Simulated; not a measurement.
# Ca2Ti4O8, PBE: a self-consistent calculation at fixed positions

Program: an electronic-structure code (development build), plane waves with its own PAW datasets. The cell is a known structure type with other elements put in, then strained and with its atoms displaced. It was generated, and needn't be a real material.

## Input

Lengths are in Å, energies in eV and positions fractional. Keys for the starting density, mixing and convergence are left out.

```yaml
crystal:
  lattice:
    - [-0.047281, 5.853922, 0.035231]
    - [5.919406, -0.047281, -0.010536]
    - [2.944899, 2.87377, -4.80729]
  atoms:
    - { symbol: Ca, position: [0.394582, 0.128603, 0.741984] }
    - { symbol: Ca, position: [0.649211, 0.894332, 0.234261] }
    - { symbol: Ti, position: [0.486092, 0.518999, 0.001041] }
    - { symbol: Ti, position: [0.004085, 0.500116, 0.494814] }
    - { symbol: Ti, position: [0.004465, 0.499708, 0.992218] }
    - { symbol: Ti, position: [0.983462, 0.007395, 0.494648] }
    - { symbol: O, position: [0.369494, 0.45511, 0.347398] }
    - { symbol: O, position: [0.975322, 0.261255, 0.86398] }
    - { symbol: O, position: [0.795961, 0.154615, 0.346599] }
    - { symbol: O, position: [0.672185, 0.890528, 0.815277] }
    - { symbol: O, position: [0.632148, 0.493509, 0.671003] }
    - { symbol: O, position: [0.033079, 0.710395, 0.153208] }
    - { symbol: O, position: [0.194808, 0.83682, 0.650191] }
    - { symbol: O, position: [0.32142, 0.125696, 0.161505] }
kpoints:
  mp_grid: { grid: [4, 4, 4], shift: [0.5, 0.5, 0.0] }
magnetization:
  spin_polarized: false
scf:
  occupations: { method: fermi_dirac }
  lower_state_search: "off"
hamiltonian:
  pseudopotentials: { kind: paw }
  xc: pbe
basis:
  ecutwfc: 420
```

## Result

- Free energy: -18189.2962 eV per cell, -1299.2354 eV per atom (its zero depends on the PAW datasets)
- Energy extrapolated to zero smearing: -18189.2777 eV per cell
- Valence electrons: 116
- k-points at the start of the run: 32
- Spin: not polarised

Electrons near each atom are the smooth valence density's integral over a sphere (radii in Å: Ca 1.40, Ti 1.40, O 0.95). The spheres may overlap, only waves up to 11 Å⁻¹ are summed, and the values aren't ionic charges.

| Atom | Electrons |
|---|---|
| Ca 1 | 8.63 |
| Ca 2 | 8.57 |
| Ti 3 | 11.77 |
| Ti 4 | 11.67 |
| Ti 5 | 11.58 |
| Ti 6 | 12.45 |
| O 7 | 5.75 |
| O 8 | 5.72 |
| O 9 | 5.84 |
| O 10 | 5.81 |
| O 11 | 5.73 |
| O 12 | 5.75 |
| O 13 | 5.73 |
| O 14 | 5.70 |

Long-wave Fourier components of the smooth valence density, as its integral over the cell times exp(-iG·r), in electrons:

| h k l | d, Å | Re | Im |
|---|---|---|---|
| 0 1 1 | 5.052 | -10.2 | 1.40 |
| 0 1 0 | 5.036 | -6.16 | -2.42 |
| 1 0 0 | 5.030 | 10.4 | 0.84 |
| 1 0 1 | 4.976 | -10.6 | -3.64 |
| 0 0 1 | 4.819 | 0.11 | 0.11 |
| 1 -1 0 | 4.196 | -0.15 | 2.90 |
| 1 1 1 | 4.129 | 1.40 | -1.43 |
| 1 -1 -1 | 3.182 | -9.13 | 3.22 |
| 1 -1 1 | 3.147 | 6.98 | 0.44 |
| 1 1 0 | 3.145 | -5.68 | 4.63 |
| 1 1 2 | 3.126 | 8.52 | -1.91 |
| 0 2 1 | 2.959 | -11.0 | -3.70 |
| 2 0 1 | 2.926 | 11.9 | 1.90 |
| 1 0 -1 | 2.831 | -9.76 | 0.57 |

This state isn't known to be the ground state.
